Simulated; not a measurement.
# I2O2Cl2, PBE: a self-consistent calculation at fixed positions

Program: an electronic-structure code (development build), plane waves with its own PAW datasets. The cell is strained, with displaced atoms. It was generated, and needn't be a real material.

## Input

Lengths are in Å, energies in eV and positions fractional. Keys for the starting density, mixing and convergence are left out.

```yaml
crystal:
  lattice:
    - [4.074543, -0.000312, -8.7e-05]
    - [-0.00027, 3.529195, -0.000162]
    - [-0.000173, -0.000372, 8.093535]
  atoms:
    - { symbol: I, position: [0.972196, 0.527591, 0.130654] }
    - { symbol: I, position: [0.492138, 0.958458, 0.874543] }
    - { symbol: O, position: [0.02494, 0.022261, 0.984964] }
    - { symbol: O, position: [0.492607, 0.513542, 0.024373] }
    - { symbol: Cl, position: [0.052445, 0.991245, 0.340915] }
    - { symbol: Cl, position: [0.529722, 0.457372, 0.663408] }
kpoints:
  mp_grid: { grid: [5, 5, 3], shift: [0.0, 0.0, 0.5] }
magnetization:
  spin_polarized: false
scf:
  occupations: { method: fermi_dirac }
  lower_state_search: "off"
hamiltonian:
  pseudopotentials: { kind: paw }
  xc: pbe
basis:
  ecutwfc: 420
```

## Result

- Free energy: -18309.2215 eV per cell, -3051.5369 eV per atom (its zero depends on the PAW datasets)
- Energy extrapolated to zero smearing: -18309.1842 eV per cell
- Valence electrons: 60
- k-points at the start of the run: 38
- Spin: not polarised

Electrons near each atom are the smooth valence density's integral over a sphere (radii in Å: I 1.40, O 0.95, Cl 1.28). The spheres may overlap, only waves up to 11 Å⁻¹ are summed, and the values aren't ionic charges.

| Atom | Electrons |
|---|---|
| I 1 | 15.29 |
| I 2 | 15.36 |
| O 3 | 5.73 |
| O 4 | 5.76 |
| Cl 5 | 6.30 |
| Cl 6 | 6.31 |

Long-wave Fourier components of the smooth valence density, as its integral over the cell times exp(-iG·r), in electrons:

| h k l | d, Å | Re | Im |
|---|---|---|---|
| 0 0 1 | 8.094 | 26.1 | -0.58 |
| 1 0 0 | 4.074 | -0.40 | -0.16 |
| 0 0 2 | 4.047 | 4.62 | -0.42 |
| 1 0 -1 | 3.639 | -0.46 | 22.6 |
| 1 0 1 | 3.639 | -0.36 | -22.0 |
| 0 1 0 | 3.529 | -0.08 | 3.71 |
| 0 1 -1 | 3.235 | -0.60 | -6.34 |
| 0 1 1 | 3.235 | 0.53 | 13.0 |
| 1 0 -2 | 2.871 | -3.96 | 10.5 |
| 1 0 2 | 2.871 | 3.30 | -12.1 |
| 0 0 3 | 2.698 | -0.07 | -0.23 |
| 1 -1 0 | 2.668 | -3.91 | -3.07 |
| 1 1 0 | 2.667 | -3.91 | -4.63 |
| 0 1 -2 | 2.660 | 2.17 | -24.8 |

This state isn't known to be the ground state.
